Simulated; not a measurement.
# K2PdC2, r2SCAN: a self-consistent calculation at fixed positions

Program: an electronic-structure code (development build), plane waves with its own PAW datasets. The cell is a known structure type with other elements put in, at an estimated volume. It was generated, and needn't be a real material.

## Input

Lengths are in Å, energies in eV and positions fractional. Keys for the starting density, mixing and convergence are left out.

```yaml
crystal:
  lattice:
    - [2.647591, 4.585761, 0.0]
    - [-2.647591, 4.585761, 0.0]
    - [0.0, 0.0, 4.988219]
  atoms:
    - { symbol: K, position: [0.3333, 0.3334, 0.2736] }
    - { symbol: K, position: [0.6667, 0.6666, 0.7264] }
    - { symbol: Pd, position: [0.0, 0.0, 0.0] }
    - { symbol: C, position: [0.0, 0.0, 0.3811] }
    - { symbol: C, position: [0.0, 0.0, 0.6189] }
kpoints:
  mp_grid: { grid: [4, 4, 4], shift: [0.0, 0.0, 0.0] }
magnetization:
  spin_polarized: false
scf:
  occupations: { method: fermi_dirac }
  lower_state_search: "off"
hamiltonian:
  pseudopotentials: { kind: paw }
  xc: r2scan
basis:
  ecutwfc: 500
```

## Result

- Free energy: -10573.8374 eV per cell, -2114.7675 eV per atom (its zero depends on the PAW datasets)
- Energy extrapolated to zero smearing: -10573.8372 eV per cell
- Valence electrons: 44
- k-points at the start of the run: 24
- Spin: not polarised

Electrons near each atom are the smooth valence density's integral over a sphere (radii in Å: K 1.40, Pd 1.40, C 1.06). The spheres may overlap, only waves up to 11 Å⁻¹ are summed, and the values aren't ionic charges.

| Atom | Electrons |
|---|---|
| K 1 | 7.83 |
| K 2 | 7.83 |
| Pd 3 | 17.83 |
| C 4 | 4.57 |
| C 5 | 4.57 |

Long-wave Fourier components of the smooth valence density, as its integral over the cell times exp(-iG·r), in electrons:

| h k l | d, Å | Re | Im |
|---|---|---|---|
| 0 0 1 | 4.988 | 8.35 | 0.00 |
| 0 1 0 | 4.586 | 14.8 | 0.00 |
| 1 0 0 | 4.586 | 14.8 | 0.00 |
| 1 1 0 | 4.586 | 14.8 | 0.00 |
| 0 1 1 | 3.376 | 0.06 | 0.00 |
| 0 1 -1 | 3.376 | 19.2 | 0.00 |
| 1 0 1 | 3.376 | 0.05 | 0.00 |
| 1 0 -1 | 3.376 | 19.2 | 0.00 |
| 1 1 1 | 3.376 | 19.2 | 0.00 |
| 1 1 -1 | 3.376 | 0.05 | 0.00 |
| 1 2 0 | 2.648 | 23.2 | 0.00 |
| 1 -1 0 | 2.648 | 23.2 | 0.00 |
| 2 1 0 | 2.648 | 23.2 | 0.00 |
| 0 0 2 | 2.494 | 2.24 | 0.00 |

This state isn't known to be the ground state.
